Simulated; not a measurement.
# As2Zr2Be2, a composed functional: a self-consistent calculation at fixed positions

Program: an electronic-structure code (development build), plane waves with its own PAW datasets. The cell is a known structure type with other elements put in, at an estimated volume, with no exact symmetry. It was generated, and needn't be a real material.

## Input

Lengths are in Å, energies in eV and positions fractional. Keys for the starting density, mixing and convergence are left out.

```yaml
crystal:
  lattice:
    - [3.8685626, -0.01164251, -0.01676446]
    - [-0.01164251, 3.8811877, -0.02461033]
    - [-0.02780969, -0.04082407, 6.45451648]
  atoms:
    - { symbol: As, position: [0.995453, 0.499056, 0.775372] }
    - { symbol: As, position: [0.480981, 0.002754, 0.213106] }
    - { symbol: Zr, position: [0.978506, 0.506581, 0.358102] }
    - { symbol: Zr, position: [0.50024, 0.002872, 0.64061] }
    - { symbol: Be, position: [0.996956, 0.994474, 0.008525] }
    - { symbol: Be, position: [0.491262, 0.495433, 0.00281] }
kpoints:
  mp_grid: { grid: [5, 5, 3], shift: [0.0, 0.0, 0.0] }
magnetization:
  spin_polarized: false
scf:
  occupations: { method: fermi_dirac }
  lower_state_search: "off"
hamiltonian:
  pseudopotentials: { kind: paw }
  xc: { exchange: r2scan, correlation: pbesol }
basis:
  ecutwfc: 500
```

## Result

- Free energy: -18334.2454 eV per cell, -3055.7076 eV per atom (its zero depends on the PAW datasets)
- Energy extrapolated to zero smearing: -18334.1892 eV per cell
- Valence electrons: 58
- k-points at the start of the run: 38
- Spin: not polarised

Electrons near each atom are the smooth valence density's integral over a sphere (radii in Å: As 1.40, Zr 1.40, Be 1.31). The spheres may overlap, only waves up to 11 Å⁻¹ are summed, and the values aren't ionic charges.

| Atom | Electrons |
|---|---|
| As 1 | 14.43 |
| As 2 | 14.47 |
| Zr 3 | 10.06 |
| Zr 4 | 10.03 |
| Be 5 | 1.92 |
| Be 6 | 1.91 |

Long-wave Fourier components of the smooth valence density, as its integral over the cell times exp(-iG·r), in electrons:

| h k l | d, Å | Re | Im |
|---|---|---|---|
| 0 0 1 | 6.454 | -4.47 | 0.03 |
| 0 1 0 | 3.881 | -0.01 | -0.08 |
| 1 0 0 | 3.868 | 0.03 | -0.03 |
| 0 1 -1 | 3.345 | 0.53 | 10.7 |
| 1 0 -1 | 3.331 | 0.20 | -11.6 |
| 0 1 1 | 3.307 | 0.91 | -11.0 |
| 1 0 1 | 3.305 | -1.53 | 9.91 |
| 0 0 2 | 3.227 | -20.6 | -1.54 |
| 1 -1 0 | 2.748 | -28.6 | -2.56 |
| 1 1 0 | 2.732 | -28.5 | -1.62 |
| 1 -1 1 | 2.531 | 1.42 | -0.02 |
| 1 1 -1 | 2.529 | 4.04 | 0.17 |
| 1 -1 -1 | 2.526 | 4.57 | 0.49 |
| 1 1 1 | 2.502 | 1.91 | -0.18 |

This state isn't known to be the ground state.
